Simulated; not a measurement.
# AuCrS2, a composed functional: a self-consistent calculation at fixed positions

Program: an electronic-structure code (development build), plane waves with its own PAW datasets. The cell is strained, with displaced atoms. It was generated, and needn't be a real material.

## Input

Lengths are in Å, energies in eV and positions fractional. Keys for the starting density, mixing and convergence are left out.

```yaml
crystal:
  lattice:
    - [1.783577, 3.056166, 0.002675]
    - [-1.77118, 3.049008, -0.002897]
    - [-1.763865, 1.013684, 7.228617]
  atoms:
    - { symbol: Au, position: [0.796649, 0.355246, 0.513632] }
    - { symbol: Cr, position: [0.266236, 0.329538, 0.998401], spin: 3.0 }
    - { symbol: S, position: [0.935489, 0.074963, 0.81358] }
    - { symbol: S, position: [0.756701, 0.548404, 0.176693] }
kpoints:
  mp_grid: { grid: [4, 4, 2], shift: [0, 0, 0] }
magnetization:
  spin_polarized: true
scf:
  occupations: { method: methfessel_paxton, width: 0.0355 }
hamiltonian:
  pseudopotentials: { kind: paw }
  xc:
    exchange: pbe
    correlation: pbe
    exx: { coeff: 0.398, omega: 0.329 }
basis:
  ecutwfc: 420
```

## Result

The hybrid ran on the mesh above. Its free energy and density were then corrected to a 6×6×3 mesh, by adding the change that a PBE run showed between the two meshes.

- Free energy: -18338.5644 eV per cell, -4584.6411 eV per atom (its zero depends on the PAW datasets)
- Valence electrons: 45
- k-points at the start of the run: 20
- Spin: collinear
- Total spin moment of the cell: about 3.0 μB

Electrons near each atom are the smooth valence density's integral over a sphere (radii in Å: Au 1.40, Cr 1.40, S 1.32). The spheres may overlap, only waves up to 11 Å⁻¹ are summed, and the values aren't ionic charges. The spin moments are the program's own, from other spheres that don't overlap.

| Atom | Electrons | Spin moment, μB |
|---|---|---|
| Au 1 | 17.94 | -0.01 |
| Cr 2 | 13.38 | 2.72 |
| S 3 | 5.67 | -0.08 |
| S 4 | 5.54 | -0.07 |

Long-wave Fourier components of the smooth valence density, as its integral over the cell times exp(-iG·r), in electrons:

| h k l | d, Å | Re | Im |
|---|---|---|---|
| 0 0 1 | 7.231 | -0.12 | 1.75 |
| 0 0 2 | 3.616 | 19.2 | -2.41 |
| 1 0 0 | 3.048 | 5.09 | 5.79 |
| 0 1 1 | 3.035 | 5.24 | 4.78 |
| 1 1 0 | 3.023 | 0.86 | -6.99 |
| 1 0 -1 | 2.958 | -3.81 | -20.9 |
| 0 1 0 | 2.953 | -11.6 | -17.6 |
| 1 1 1 | 2.938 | -14.8 | 17.0 |
| 1 0 1 | 2.680 | -2.73 | -15.4 |
| 0 1 2 | 2.666 | -10.6 | -11.4 |
| 1 1 -1 | 2.660 | -11.7 | 9.38 |
| 0 1 -1 | 2.507 | -0.03 | -1.92 |
| 1 0 -2 | 2.507 | -1.89 | -1.04 |
| 1 1 2 | 2.497 | -4.76 | -1.51 |

This state isn't known to be the ground state.
